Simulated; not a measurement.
# Zn2As2Ca, r2SCAN: a self-consistent calculation at fixed positions

Program: an electronic-structure code (development build), plane waves with its own PAW datasets. The cell is a crystal's, with a point defect. It was generated, and needn't be a real material.

## Input

Lengths are in Å, energies in eV and positions fractional. Keys for the starting density, mixing and convergence are left out.

```yaml
crystal:
  lattice:
    - [4.129916, 0.061759, 0.006369]
    - [-2.011473, 3.58308, 0.000608]
    - [0.010728, 0.007376, 6.774186]
  atoms:
    - { symbol: Zn, position: [0.307357, 0.637841, 0.265734] }
    - { symbol: As, position: [0.685833, 0.370168, 0.754551] }
    - { symbol: Ca, position: [0.021502, 0.018773, 0.988935] }
    - { symbol: As, position: [0.315142, 0.630234, 0.591675] }
    - { symbol: Zn, position: [0.626323, 0.401909, 0.373183] }
kpoints:
  mp_grid: { grid: [5, 5, 3], shift: [0.0, 0.5, 0.5] }
magnetization:
  spin_polarized: false
scf:
  occupations: { method: fermi_dirac, width: 0.061 }
  lower_state_search: "off"
hamiltonian:
  pseudopotentials: { kind: paw }
  xc: r2scan
basis:
  ecutwfc: 500
```

## Result

- Free energy: -18201.4079 eV per cell, -3640.2816 eV per atom (its zero depends on the PAW datasets)
- Energy extrapolated to zero smearing: -18201.3958 eV per cell
- Valence electrons: 64
- k-points at the start of the run: 38
- Spin: not polarised

Electrons near each atom are the smooth valence density's integral over a sphere (radii in Å: Zn 1.40, As 1.40, Ca 1.40). The spheres may overlap, only waves up to 11 Å⁻¹ are summed, and the values aren't ionic charges.

| Atom | Electrons |
|---|---|
| Zn 1 | 11.78 |
| As 2 | 14.25 |
| Ca 3 | 8.48 |
| As 4 | 14.24 |
| Zn 5 | 11.57 |

Long-wave Fourier components of the smooth valence density, as the integral over the cell of the density times exp(-iG·r), in electrons:

| h k l | d, Å | Re | Im |
|---|---|---|---|
| 0 0 1 | 6.774 | -11.3 | 2.79 |
| 1 0 0 | 3.631 | -12.3 | -2.87 |
| 0 1 0 | 3.613 | -22.5 | 0.99 |
| 1 -1 0 | 3.540 | -5.48 | -1.18 |
| 0 0 2 | 3.387 | -9.45 | 2.33 |
| 1 0 1 | 3.206 | 5.62 | 5.50 |
| 1 0 -1 | 3.196 | 21.8 | 2.55 |
| 0 1 1 | 3.191 | 23.6 | -4.25 |
| 0 1 -1 | 3.185 | 10.5 | -4.50 |
| 1 -1 1 | 3.139 | 14.3 | -6.02 |
| 1 -1 -1 | 3.135 | 2.68 | -0.31 |
| 1 0 2 | 2.482 | -2.32 | -7.31 |
| 0 1 2 | 2.474 | 22.5 | 1.46 |
| 1 0 -2 | 2.472 | 21.0 | -3.10 |

This state isn't known to be the ground state.
